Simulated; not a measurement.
# Cu3Se4V, HSE06: a self-consistent calculation at fixed positions

Program: an electronic-structure code (development build), plane waves with its own PAW datasets. The cell is a crystal's, with a point defect. It was generated, and needn't be a real material.

## Input

Lengths are in Å, energies in eV and positions fractional. Keys for the starting density, mixing and convergence are left out.

```yaml
crystal:
  lattice:
    - [5.703605, -0.068382, 0.028315]
    - [-0.068382, 5.661483, -0.067621]
    - [0.028315, -0.067621, 5.577119]
  atoms:
    - { symbol: Cu, position: [0.956162, 0.50847, 0.487207] }
    - { symbol: Cu, position: [0.497811, 0.010438, 0.464151] }
    - { symbol: Se, position: [0.498015, 0.510582, 0.99358] }
    - { symbol: V, position: [0.523696, 0.500718, 0.504581] }
    - { symbol: Se, position: [0.265468, 0.276517, 0.262206] }
    - { symbol: Se, position: [0.24863, 0.719931, 0.7575] }
    - { symbol: Se, position: [0.737433, 0.765419, 0.245369] }
    - { symbol: Cu, position: [0.776796, 0.256011, 0.730544] }
kpoints:
  mp_grid: { grid: [2, 2, 2], shift: [0, 0, 0] }
magnetization:
  spin_polarized: false
scf:
  occupations: { method: cold, width: 0.0344 }
hamiltonian:
  pseudopotentials: { kind: paw }
  xc: hse06
basis:
  ecutwfc: 420
```

## Result

The hybrid ran on the mesh above. Its free energy and density were then corrected to a 3×3×3 mesh, by adding the change that a PBE run showed between the two meshes.

- Free energy: -44662.9399 eV per cell, -5582.8675 eV per atom (its zero depends on the PAW datasets)
- Valence electrons: 134
- k-points at the start of the run: 8
- Spin: not polarised

Electrons near each atom are the smooth valence density's integral over a sphere (radii in Å: Cu 1.40, Se 1.40, V 1.40). The spheres may overlap, only waves up to 11 Å⁻¹ are summed, and the values aren't ionic charges.

| Atom | Electrons |
|---|---|
| Cu 1 | 18.74 |
| Cu 2 | 18.64 |
| Se 3 | 15.21 |
| V 4 | 12.40 |
| Se 5 | 15.24 |
| Se 6 | 15.12 |
| Se 7 | 15.21 |
| Cu 8 | 18.49 |

Long-wave Fourier components of the smooth valence density, as its integral over the cell times exp(-iG·r), in electrons:

| h k l | d, Å | Re | Im |
|---|---|---|---|
| 1 0 0 | 5.702 | -25.2 | 9.15 |
| 0 1 0 | 5.659 | -29.5 | -2.73 |
| 0 0 1 | 5.576 | -33.8 | -1.11 |
| 1 -1 0 | 4.066 | -12.8 | 0.34 |
| 0 1 -1 | 4.020 | -5.72 | 10.4 |
| 1 0 1 | 4.006 | -5.75 | -0.68 |
| 1 1 0 | 3.970 | -6.42 | -2.25 |
| 1 0 -1 | 3.968 | 0.23 | -13.6 |
| 0 1 1 | 3.925 | 1.62 | -0.32 |
| 1 -1 1 | 3.323 | 30.9 | -35.9 |
| 1 1 -1 | 3.249 | 27.2 | -49.8 |
| 1 -1 -1 | 3.248 | 34.0 | 51.4 |
| 1 1 1 | 3.219 | 35.0 | 56.7 |
| 2 0 0 | 2.851 | -0.20 | 10.8 |

This state isn't known to be the ground state.
